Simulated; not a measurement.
# PdMn3N, a composed functional: a self-consistent calculation at fixed positions

Program: an electronic-structure code (development build), plane waves with its own PAW datasets. The cell is strained, with displaced atoms. It was generated, and needn't be a real material.

## Input

Lengths are in Å, energies in eV and positions fractional. Keys for the starting density, mixing and convergence are left out.

```yaml
crystal:
  lattice:
    - [3.984222, -0.010679, -0.037014]
    - [-0.010679, 4.016511, 0.097678]
    - [-0.037014, 0.097678, 4.249998]
  atoms:
    - { symbol: Pd, position: [0.990712, 0.041429, 0.048677], spin: 1.0 }
    - { symbol: Mn, position: [0.035516, 0.484134, 0.521209], spin: 4.5 }
    - { symbol: Mn, position: [0.527764, 0.006694, 0.486256], spin: 4.5 }
    - { symbol: Mn, position: [0.516159, 0.498248, 0.002252], spin: 4.5 }
    - { symbol: "N", position: [0.54504, 0.570183, 0.469791] }
kpoints:
  mp_grid: { grid: [5, 5, 4], shift: [0, 0, 0] }
magnetization:
  spin_polarized: true
scf:
  occupations: { method: fermi_dirac, width: 0.0365 }
hamiltonian:
  pseudopotentials: { kind: paw }
  xc:
    exchange: pbe
    correlation: pbe
    exx: { coeff: 0.441, omega: 0.164 }
basis:
  ecutwfc: 420
```

## Result

- Free energy: -19057.3080 eV per cell, -3811.4616 eV per atom (its zero depends on the PAW datasets)
- Energy extrapolated to zero smearing: -19057.3070 eV per cell
- Valence electrons: 68
- k-points at the start of the run: 51
- Spin: collinear
- Total spin moment of the cell: about 4.4 μB

Electrons near each atom are the smooth valence density's integral over a sphere (radii in Å: Pd 1.40, Mn 1.40, N 1.02). The spheres may overlap, only waves up to 11 Å⁻¹ are summed, and the values aren't ionic charges. The spin moments are the program's own, from other spheres that don't overlap.

| Atom | Electrons | Spin moment, μB |
|---|---|---|
| Pd 1 | 17.48 | 0.10 |
| Mn 2 | 14.45 | -3.82 |
| Mn 3 | 14.76 | 3.46 |
| Mn 4 | 14.27 | 3.94 |
| N 5 | 5.19 | -0.07 |

Long-wave Fourier components of the smooth valence density, as its integral over the cell times exp(-iG·r), in electrons:

| h k l | d, Å | Re | Im |
|---|---|---|---|
| 0 0 1 | 4.246 | -2.33 | -4.76 |
| 0 1 0 | 4.013 | -1.95 | -3.75 |
| 1 0 0 | 3.984 | -1.81 | 2.60 |
| 0 1 1 | 2.988 | 2.92 | -7.98 |
| 1 0 -1 | 2.931 | 3.33 | 1.70 |
| 1 0 1 | 2.880 | 4.93 | 0.72 |
| 0 1 -1 | 2.850 | 3.72 | 1.81 |
| 1 -1 0 | 2.834 | 4.42 | 7.46 |
| 1 1 0 | 2.821 | 3.66 | -2.02 |
| 1 -1 -1 | 2.409 | 31.1 | 1.14 |
| 1 1 1 | 2.372 | 31.7 | -7.41 |
| 1 1 -1 | 2.328 | 32.9 | -0.08 |
| 1 -1 1 | 2.309 | 31.3 | -6.05 |
| 0 0 2 | 2.123 | 32.4 | -4.76 |

This state isn't known to be the ground state.
